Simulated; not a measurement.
# BaCoO6W, LDA: a self-consistent calculation at fixed positions

Program: an electronic-structure code (development build), plane waves with its own PAW datasets. The cell is a crystal's, with a point defect. It was generated, and needn't be a real material.

## Input

Lengths are in Å, energies in eV and positions fractional. Keys for the starting density, mixing and convergence are left out.

```yaml
crystal:
  lattice:
    - [-0.047673, 3.976579, 3.993057]
    - [3.97415, -0.021138, 3.966521]
    - [3.991681, 3.967574, -0.038668]
  atoms:
    - { symbol: Ba, position: [0.258943, 0.244773, 0.241051] }
    - { symbol: Co, position: [0.00202, 0.977311, 0.020207] }
    - { symbol: O, position: [0.698693, 0.245494, 0.297014] }
    - { symbol: O, position: [0.259025, 0.734684, 0.27928] }
    - { symbol: O, position: [0.260504, 0.670769, 0.785497] }
    - { symbol: O, position: [0.753475, 0.306321, 0.71198] }
    - { symbol: O, position: [0.233109, 0.279583, 0.77927] }
    - { symbol: O, position: [0.695773, 0.73942, 0.299727] }
    - { symbol: W, position: [0.488337, 0.504665, 0.505379] }
kpoints:
  mp_grid: { grid: [4, 4, 4], shift: [0.5, 0.0, 0.0] }
magnetization:
  spin_polarized: false
scf:
  occupations: { method: fermi_dirac }
  lower_state_search: "off"
hamiltonian:
  pseudopotentials: { kind: paw }
  xc: lda
basis:
  ecutwfc: 420
```

## Result

- Free energy: -24301.9452 eV per cell, -2700.2161 eV per atom (its zero depends on the PAW datasets)
- Energy extrapolated to zero smearing: -24301.7934 eV per cell
- Valence electrons: 77
- k-points at the start of the run: 32
- Spin: not polarised

Electrons near each atom are the smooth valence density's integral over a sphere (radii in Å: Ba 1.40, Co 1.39, O 0.95, W 1.40). The spheres may overlap, only waves up to 11 Å⁻¹ are summed, and the values aren't ionic charges.

| Atom | Electrons |
|---|---|
| Ba 1 | 7.44 |
| Co 2 | 16.18 |
| O 3 | 5.63 |
| O 4 | 5.72 |
| O 5 | 5.70 |
| O 6 | 5.59 |
| O 7 | 5.59 |
| O 8 | 5.73 |
| W 9 | 14.34 |

Long-wave Fourier components of the smooth valence density, as its integral over the cell times exp(-iG·r), in electrons:

| h k l | d, Å | Re | Im |
|---|---|---|---|
| 1 0 0 | 4.646 | 0.66 | -7.45 |
| 0 0 1 | 4.632 | 1.38 | -7.31 |
| 0 1 0 | 4.606 | -1.62 | -3.93 |
| 1 1 1 | 4.573 | 1.53 | 5.90 |
| 0 1 1 | 4.006 | 27.8 | -5.01 |
| 1 1 0 | 3.999 | 27.2 | 2.91 |
| 1 0 1 | 3.982 | 27.8 | -3.01 |
| 1 0 -1 | 2.853 | 15.0 | -5.87 |
| 1 -1 0 | 2.835 | 13.8 | 1.24 |
| 0 1 -1 | 2.826 | 12.7 | 6.94 |
| 2 1 1 | 2.817 | 13.4 | 2.92 |
| 1 1 2 | 2.814 | 12.9 | -2.09 |
| 1 2 1 | 2.807 | 14.0 | -2.35 |
| 1 -1 -1 | 2.429 | 8.65 | 1.20 |

This state isn't known to be the ground state.
